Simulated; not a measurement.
# V2Cl4, PBE +U: a self-consistent calculation at fixed positions

Program: an electronic-structure code (development build), plane waves with its own PAW datasets. The cell is a known structure type with other elements put in, at an estimated volume. It was generated, and needn't be a real material.

## Input

Lengths are in Å, energies in eV and positions fractional. Keys for the starting density, mixing and convergence are left out.

```yaml
crystal:
  lattice:
    - [5.9638439, 0.0, 0.0]
    - [0.0, 5.9638439, 0.0]
    - [0.0, 0.0, 3.92034279]
  atoms:
    - { symbol: V, position: [0.0, 0.0, 0.0], spin: 3.0 }
    - { symbol: V, position: [0.5, 0.5, 0.5], spin: 3.0 }
    - { symbol: Cl, position: [0.304, 0.304, 0.0] }
    - { symbol: Cl, position: [0.696, 0.696, 0.0] }
    - { symbol: Cl, position: [0.804, 0.196, 0.5] }
    - { symbol: Cl, position: [0.196, 0.804, 0.5] }
kpoints:
  mp_grid: { grid: [3, 3, 5], shift: [0.0, 0.0, 0.0] }
magnetization:
  spin_polarized: true
scf:
  occupations: { method: fermi_dirac }
hamiltonian:
  pseudopotentials: { kind: paw }
  xc: pbe
  hubbard:
    projectors: all-electron-ortho-atomic
    sites: [{ species: V, l: d, u_eff: 1.97 }]
basis:
  ecutwfc: 420
```

## Result

- Free energy: -10148.0821 eV per cell, -1691.3470 eV per atom (its zero depends on the PAW datasets)
- Energy extrapolated to zero smearing: -10148.0820 eV per cell
- Valence electrons: 54
- k-points at the start of the run: 9
- Spin: collinear
- Total spin moment of the cell: about 6.0 μB

Electrons near each atom are the smooth valence density's integral over a sphere (radii in Å: V 1.40, Cl 1.28). The spheres may overlap, only waves up to 11 Å⁻¹ are summed, and the values aren't ionic charges. The spin moments are the program's own, from other spheres that don't overlap.

| Atom | Electrons | Spin moment, μB |
|---|---|---|
| V 1 | 11.75 | 2.55 |
| V 2 | 11.75 | 2.55 |
| Cl 3 | 6.26 | -0.01 |
| Cl 4 | 6.26 | -0.01 |
| Cl 5 | 6.26 | -0.01 |
| Cl 6 | 6.26 | -0.01 |

Long-wave Fourier components of the smooth valence density, as the integral over the cell of the density times exp(-iG·r), in electrons:

| h k l | d, Å | Re | Im |
|---|---|---|---|
| 1 1 0 | 4.217 | 22.0 | 0.00 |
| 1 -1 0 | 4.217 | 22.0 | 0.00 |
| 0 1 1 | 3.276 | 12.3 | 0.00 |
| 0 1 -1 | 3.276 | 12.3 | 0.00 |
| 1 0 1 | 3.276 | 12.3 | 0.00 |
| 1 0 -1 | 3.276 | 12.3 | 0.00 |
| 0 2 0 | 2.982 | 5.85 | 0.00 |
| 2 0 0 | 2.982 | 5.85 | 0.00 |
| 1 1 1 | 2.871 | -11.7 | 0.00 |
| 1 1 -1 | 2.871 | -11.7 | 0.00 |
| 1 -1 1 | 2.871 | 11.7 | 0.00 |
| 1 -1 -1 | 2.871 | 11.7 | 0.00 |
| 1 2 0 | 2.667 | 6.91 | 0.00 |
| 1 -2 0 | 2.667 | -6.91 | 0.00 |

This state isn't known to be the ground state.
